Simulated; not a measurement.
# Ni4Sn2Mn2, r2SCAN: a self-consistent calculation at fixed positions

Program: an electronic-structure code (development build), plane waves with its own PAW datasets. The cell is disordered. It was generated, and needn't be a real material.

## Input

Lengths are in Å, energies in eV and positions fractional. Keys for the starting density, mixing and convergence are left out.

```yaml
crystal:
  lattice:
    - [5.689366, -0.29224, -0.348443]
    - [0.115132, 4.97056, 0.104468]
    - [0.474801, -0.587048, 4.350078]
  atoms:
    - { symbol: Ni, position: [0.382515, 0.622544, 0.704963] }
    - { symbol: Ni, position: [0.921991, 0.699435, 0.76569] }
    - { symbol: Ni, position: [0.92113, 0.193042, 0.159616] }
    - { symbol: Ni, position: [0.656647, 0.106931, 0.657144] }
    - { symbol: Sn, position: [0.448658, 0.359883, 0.186809] }
    - { symbol: Sn, position: [0.593411, 0.858479, 0.139181] }
    - { symbol: Mn, position: [0.10493, 0.229088, 0.651595] }
    - { symbol: Mn, position: [0.152833, 0.783378, 0.283675] }
kpoints:
  mp_grid: { grid: [3, 4, 4], shift: [0.0, 0.5, 0.5] }
magnetization:
  spin_polarized: false
scf:
  occupations: { method: methfessel_paxton, width: 0.1262 }
  lower_state_search: "off"
hamiltonian:
  pseudopotentials: { kind: paw }
  xc: r2scan
basis:
  ecutwfc: 500
```

## Result

- Free energy: -43259.3504 eV per cell, -5407.4188 eV per atom (its zero depends on the PAW datasets)
- Energy extrapolated to zero smearing: -43259.3516 eV per cell
- Valence electrons: 130
- k-points at the start of the run: 24
- Spin: not polarised

Electrons near each atom are the smooth valence density's integral over a sphere (radii in Å: Ni 1.38, Sn 1.40, Mn 1.40). The spheres may overlap, only waves up to 11 Å⁻¹ are summed, and the values aren't ionic charges.

| Atom | Electrons |
|---|---|
| Ni 1 | 17.76 |
| Ni 2 | 17.47 |
| Ni 3 | 17.64 |
| Ni 4 | 17.60 |
| Sn 5 | 12.49 |
| Sn 6 | 12.75 |
| Mn 7 | 14.37 |
| Mn 8 | 14.41 |

Long-wave Fourier components of the smooth valence density, as its integral over the cell times exp(-iG·r), in electrons:

| h k l | d, Å | Re | Im |
|---|---|---|---|
| 1 0 0 | 5.698 | 5.16 | 1.89 |
| 0 1 0 | 4.942 | 5.99 | 1.32 |
| 0 0 1 | 4.383 | -2.10 | 10.7 |
| 1 -1 0 | 3.778 | -5.23 | 23.9 |
| 1 1 0 | 3.690 | 15.8 | 15.4 |
| 1 0 1 | 3.563 | -3.22 | 8.47 |
| 0 1 -1 | 3.471 | 7.58 | 11.7 |
| 1 0 -1 | 3.391 | 4.76 | 8.82 |
| 0 1 1 | 3.116 | -9.34 | -7.11 |
| 1 -1 1 | 3.042 | 2.60 | 1.75 |
| 1 1 -1 | 2.892 | 8.79 | 8.97 |
| 2 0 0 | 2.849 | 19.0 | 1.54 |
| 1 1 1 | 2.759 | -13.8 | -19.4 |
| 1 -1 -1 | 2.709 | 7.90 | -0.43 |

This state isn't known to be the ground state.
